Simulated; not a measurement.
# Cu2La2Se2O2, PBE: a self-consistent calculation at fixed positions

Program: an electronic-structure code (development build), plane waves with its own PAW datasets. The cell is strained, with displaced atoms. It was generated, and needn't be a real material.

## Input

Lengths are in Å, energies in eV and positions fractional. Keys for the starting density, mixing and convergence are left out.

```yaml
crystal:
  lattice:
    - [3.956356, 0.071864, -0.048295]
    - [0.071864, 4.19585, -0.005588]
    - [-0.104465, -0.012088, 8.721829]
  atoms:
    - { symbol: Cu, position: [0.23656, 0.771198, 0.512283] }
    - { symbol: Cu, position: [0.77349, 0.242459, 0.517347] }
    - { symbol: La, position: [0.266521, 0.281447, 0.155744] }
    - { symbol: La, position: [0.770135, 0.753128, 0.853582] }
    - { symbol: Se, position: [0.281659, 0.206309, 0.678208] }
    - { symbol: Se, position: [0.739053, 0.744866, 0.343086] }
    - { symbol: O, position: [0.216099, 0.723112, 0.003305] }
    - { symbol: O, position: [0.787808, 0.229148, 0.995414] }
kpoints:
  mp_grid: { grid: [5, 4, 2], shift: [0.0, 0.0, 0.5] }
magnetization:
  spin_polarized: true
  magnetic_field: 4.41
scf:
  occupations: { method: fermi_dirac }
hamiltonian:
  pseudopotentials: { kind: paw }
  xc: pbe
basis:
  ecutwfc: 420
```

## Result

- Free energy: -37833.8953 eV per cell, -4729.2369 eV per atom (its zero depends on the PAW datasets)
- Energy extrapolated to zero smearing: -37833.8952 eV per cell
- Valence electrons: 104
- k-points at the start of the run: 20
- Spin: collinear, with every site's spin moment under 0.01 μB

Electrons near each atom are the smooth valence density's integral over a sphere (radii in Å: Cu 1.40, La 1.40, Se 1.40, O 0.95). The spheres may overlap, only waves up to 11 Å⁻¹ are summed, and the values aren't ionic charges.

| Atom | Electrons |
|---|---|
| Cu 1 | 18.63 |
| Cu 2 | 18.59 |
| La 3 | 8.27 |
| La 4 | 8.33 |
| Se 5 | 15.25 |
| Se 6 | 15.21 |
| O 7 | 5.71 |
| O 8 | 5.67 |

Long-wave Fourier components of the smooth valence density, as its integral over the cell times exp(-iG·r), in electrons:

| h k l | d, Å | Re | Im |
|---|---|---|---|
| 0 0 1 | 8.720 | -28.6 | 4.15 |
| 0 0 2 | 4.360 | 25.8 | -3.99 |
| 0 1 0 | 4.194 | 4.76 | 0.46 |
| 1 0 0 | 3.954 | 2.83 | 0.10 |
| 0 1 -1 | 3.783 | -17.7 | -5.94 |
| 0 1 1 | 3.776 | 8.03 | 3.40 |
| 1 0 -1 | 3.634 | -11.3 | -1.00 |
| 1 0 1 | 3.569 | 11.8 | -1.22 |
| 0 1 -2 | 3.026 | 27.5 | 4.92 |
| 0 1 2 | 3.019 | -25.5 | 0.47 |
| 1 0 -2 | 2.965 | 32.2 | 1.26 |
| 1 1 0 | 2.929 | 8.44 | -1.14 |
| 0 0 3 | 2.907 | -5.06 | 4.42 |
| 1 0 2 | 2.894 | -17.7 | 3.59 |

This state isn't known to be the ground state.
